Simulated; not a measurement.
# Se9As9, a composed functional: a self-consistent calculation at fixed positions

Program: an electronic-structure code (development build), plane waves with its own PAW datasets. The cell is a slab in vacuum. It was generated, and needn't be a real material.

## Input

Lengths are in Å, energies in eV and positions fractional. Keys for the starting density, mixing and convergence are left out.

```yaml
crystal:
  lattice:
    - [4.023731, 0.0, 0.0]
    - [-2.078873, -3.409629, 0.0]
    - [0.0, 0.0, 46.41262995]
  atoms:
    - { symbol: Se, position: [0.809243, 0.23482, 0.22252374] }
    - { symbol: Se, position: [0.513802, 0.67856, 0.29272277] }
    - { symbol: Se, position: [0.191178, 0.000114, 0.37025688] }
    - { symbol: Se, position: [0.966934, 0.400208, 0.44164625] }
    - { symbol: Se, position: [0.658283, 0.699383, 0.52236447] }
    - { symbol: Se, position: [0.456285, 0.109964, 0.59511688] }
    - { symbol: Se, position: [0.094909, 0.506269, 0.66886571] }
    - { symbol: Se, position: [0.780304, 0.816652, 0.74887748] }
    - { symbol: Se, position: [0.537395, 0.225224, 0.8168602] }
    - { symbol: As, position: [0.445933, 0.63482, 0.18313981] }
    - { symbol: As, position: [0.111451, 0.94998, 0.25494844] }
    - { symbol: As, position: [0.907873, 0.345532, 0.3320319] }
    - { symbol: As, position: [0.619535, 0.697277, 0.40785298] }
    - { symbol: As, position: [0.350801, 0.137659, 0.48425031] }
    - { symbol: As, position: [0.120833, 0.539325, 0.55537834] }
    - { symbol: As, position: [0.742779, 0.802382, 0.63220139] }
    - { symbol: As, position: [0.486172, 0.10655, 0.70949263] }
    - { symbol: As, position: [0.233192, 0.583503, 0.7805671] }
kpoints:
  mp_grid: { grid: [5, 5, 1], shift: [0.0, 0.0, 0.0] }
magnetization:
  spin_polarized: false
scf:
  occupations: { method: fermi_dirac }
  lower_state_search: "off"
hamiltonian:
  pseudopotentials: { kind: paw }
  xc: { exchange: rpw86, correlation: lda }
efield:
  axis: 3
  dipole_correction: true
  amplitude: 0.141
basis:
  ecutwfc: 420
```

## Result

- Free energy: -94193.5841 eV per cell, -5232.9769 eV per atom (its zero depends on the PAW datasets)
- Energy extrapolated to zero smearing: -94193.3780 eV per cell
- Valence electrons: 279
- k-points at the start of the run: 13
- Spin: not polarised

Electrons near each atom are the smooth valence density's integral over a sphere (radii in Å: Se 1.40, As 1.40). The spheres may overlap, only waves up to 11 Å⁻¹ are summed, and the values aren't ionic charges.

| Atom | Electrons |
|---|---|
| Se 1 | 14.87 |
| Se 2 | 14.86 |
| Se 3 | 14.88 |
| Se 4 | 14.84 |
| Se 5 | 14.97 |
| Se 6 | 14.85 |
| Se 7 | 14.84 |
| Se 8 | 15.02 |
| Se 9 | 14.72 |
| As 10 | 13.57 |
| As 11 | 13.80 |
| As 12 | 13.64 |
| As 13 | 13.76 |
| As 14 | 13.71 |
| As 15 | 13.86 |
| As 16 | 13.70 |
| As 17 | 13.65 |
| As 18 | 13.78 |

Long-wave Fourier components of the smooth valence density, as its integral over the cell times exp(-iG·r), in electrons:

| h k l | d, Å | Re | Im |
|---|---|---|---|
| 0 0 1 | 46.413 | -112 | 1.23 |
| 0 0 2 | 23.206 | -59.9 | 1.24 |
| 0 0 3 | 15.471 | -4.42 | 0.42 |
| 0 0 4 | 11.603 | 29.9 | -3.47 |
| 0 0 5 | 9.283 | 29.0 | 0.43 |
| 0 0 6 | 7.735 | -3.99 | 0.14 |
| 0 0 7 | 6.630 | -18.3 | 5.62 |
| 0 0 8 | 5.802 | -10.9 | -7.41 |
| 0 0 9 | 5.157 | 1.75 | 5.25 |
| 0 0 10 | 4.641 | 5.76 | -4.95 |
| 0 0 11 | 4.219 | 9.09 | 3.75 |
| 0 0 12 | 3.868 | 5.57 | -3.40 |
| 0 0 13 | 3.570 | -5.37 | 6.52 |
| 1 -1 0 | 3.495 | -11.2 | 10.7 |

This state isn't known to be the ground state.
